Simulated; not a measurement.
# HgC4F6, r2SCAN: a self-consistent calculation at fixed positions

Program: an electronic-structure code (development build), plane waves with its own PAW datasets. The cell is a crystal's, with a point defect. It was generated, and needn't be a real material.

## Input

Lengths are in Å, energies in eV and positions fractional. Keys for the starting density, mixing and convergence are left out.

```yaml
crystal:
  lattice:
    - [4.73756, 0.020006, 0.216995]
    - [-1.594805, 5.427903, -0.100986]
    - [-1.788036, -2.354158, 5.225501]
  atoms:
    - { symbol: Hg, position: [0.99484, 0.003337, 0.000176] }
    - { symbol: C, position: [0.208194, 0.126299, 0.808277] }
    - { symbol: F, position: [0.787515, 0.870634, 0.189086] }
    - { symbol: F, position: [0.386821, 0.011582, 0.741745] }
    - { symbol: F, position: [0.622821, 0.996855, 0.253339] }
    - { symbol: C, position: [0.191371, 0.322151, 0.737256] }
    - { symbol: C, position: [0.805552, 0.670413, 0.265473] }
    - { symbol: F, position: [0.325876, 0.405609, 0.616048] }
    - { symbol: C, position: [0.67445, 0.593862, 0.390676] }
    - { symbol: F, position: [0.03045, 0.459363, 0.791224] }
    - { symbol: F, position: [0.981119, 0.54177, 0.224544] }
kpoints:
  mp_grid: { grid: [4, 4, 4], shift: [0.0, 0.5, 0.0] }
magnetization:
  spin_polarized: false
scf:
  occupations: { method: gaussian, width: 0.0218 }
  lower_state_search: "off"
hamiltonian:
  pseudopotentials: { kind: paw }
  xc: r2scan
basis:
  ecutwfc: 500
```

## Result

- Free energy: -19665.3275 eV per cell, -1787.7570 eV per atom (its zero depends on the PAW datasets)
- Energy extrapolated to zero smearing: -19665.3272 eV per cell
- Valence electrons: 78
- k-points at the start of the run: 32
- Spin: not polarised

Electrons near each atom are the smooth valence density's integral over a sphere (radii in Å: Hg 1.40, C 1.06, F 0.96). The spheres may overlap, only waves up to 11 Å⁻¹ are summed, and the values aren't ionic charges.

| Atom | Electrons |
|---|---|
| Hg 1 | 19.10 |
| C 2 | 5.37 |
| F 3 | 7.52 |
| F 4 | 6.96 |
| F 5 | 7.17 |
| C 6 | 6.46 |
| C 7 | 5.97 |
| F 8 | 7.05 |
| C 9 | 4.26 |
| F 10 | 6.98 |
| F 11 | 6.95 |

Long-wave Fourier components of the smooth valence density, as its integral over the cell times exp(-iG·r), in electrons:

| h k l | d, Å | Re | Im |
|---|---|---|---|
| 0 0 1 | 5.290 | 14.3 | -0.81 |
| 0 1 0 | 4.958 | 12.4 | -0.23 |
| 0 1 -1 | 4.704 | 3.09 | 4.67 |
| 1 0 0 | 4.218 | 18.2 | 0.63 |
| 1 0 -1 | 4.149 | -6.43 | 4.93 |
| 1 -1 0 | 4.096 | 15.0 | 3.98 |
| 1 -1 -1 | 3.284 | 7.27 | 0.89 |
| 1 -1 1 | 3.195 | 9.23 | 0.54 |
| 1 1 -1 | 3.089 | 1.91 | -1.95 |
| 0 1 1 | 3.048 | 32.0 | -1.77 |
| 0 1 -2 | 2.873 | 8.17 | -1.42 |
| 1 0 1 | 2.820 | 40.3 | 1.44 |
| 1 0 -2 | 2.758 | 9.06 | -3.93 |
| 1 1 0 | 2.730 | -14.7 | 6.16 |

This state isn't known to be the ground state.
